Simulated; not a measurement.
# I4Ge2, r2SCAN: a self-consistent calculation at fixed positions

Program: an electronic-structure code (development build), plane waves with its own PAW datasets. The cell is a crystal's, with a point defect. It was generated, and needn't be a real material.

## Input

Lengths are in Å, energies in eV and positions fractional. Keys for the starting density, mixing and convergence are left out.

```yaml
crystal:
  lattice:
    - [6.152548, 3.558565, -0.020512]
    - [-2.049035, 3.555423, -0.010863]
    - [-0.007932, -0.025202, 6.708572]
  atoms:
    - { symbol: I, position: [0.974004, 0.981878, 0.995365] }
    - { symbol: Ge, position: [0.485217, 0.467857, 0.011369] }
    - { symbol: I, position: [0.185374, 0.478587, 0.244521] }
    - { symbol: I, position: [0.693535, 0.95054, 0.282103] }
    - { symbol: Ge, position: [0.316854, 0.999524, 0.740385] }
    - { symbol: I, position: [0.898403, 0.467897, 0.746749] }
kpoints:
  mp_grid: { grid: [3, 5, 3], shift: [0.5, 0.0, 0.0] }
magnetization:
  spin_polarized: false
scf:
  occupations: { method: cold, width: 0.0178 }
  lower_state_search: "off"
hamiltonian:
  pseudopotentials: { kind: paw }
  xc: r2scan
basis:
  ecutwfc: 500
```

## Result

- Free energy: -38712.3417 eV per cell, -6452.0570 eV per atom (its zero depends on the PAW datasets)
- Energy extrapolated to zero smearing: -38712.3417 eV per cell
- Valence electrons: 96
- k-points at the start of the run: 23
- Spin: not polarised

Electrons near each atom are the smooth valence density's integral over a sphere (radii in Å: I 1.40, Ge 1.40). The spheres may overlap, only waves up to 11 Å⁻¹ are summed, and the values aren't ionic charges.

| Atom | Electrons |
|---|---|
| I 1 | 15.21 |
| Ge 2 | 12.58 |
| I 3 | 15.12 |
| I 4 | 15.12 |
| Ge 5 | 12.46 |
| I 6 | 15.16 |

Long-wave Fourier components of the smooth valence density, as the integral over the cell of the density times exp(-iG·r), in electrons:

| h k l | d, Å | Re | Im |
|---|---|---|---|
| 1 0 0 | 7.107 | 9.81 | -1.12 |
| 0 0 1 | 6.708 | 24.0 | -2.54 |
| 1 0 -1 | 4.893 | 0.20 | -8.00 |
| 1 0 1 | 4.864 | 5.38 | 5.16 |
| 0 1 0 | 4.104 | -0.09 | -1.11 |
| 1 1 0 | 3.556 | -3.92 | 6.91 |
| 2 0 0 | 3.554 | 0.74 | 8.50 |
| 1 -1 0 | 3.551 | 3.50 | 7.57 |
| 0 1 -1 | 3.509 | -5.83 | -2.35 |
| 0 1 1 | 3.492 | 2.08 | -0.64 |
| 0 0 2 | 3.354 | -21.2 | 1.23 |
| 1 1 -1 | 3.152 | -13.1 | 4.60 |
| 2 0 -1 | 3.148 | 53.0 | -5.52 |
| 1 -1 1 | 3.141 | 54.2 | -12.3 |

This state isn't known to be the ground state.
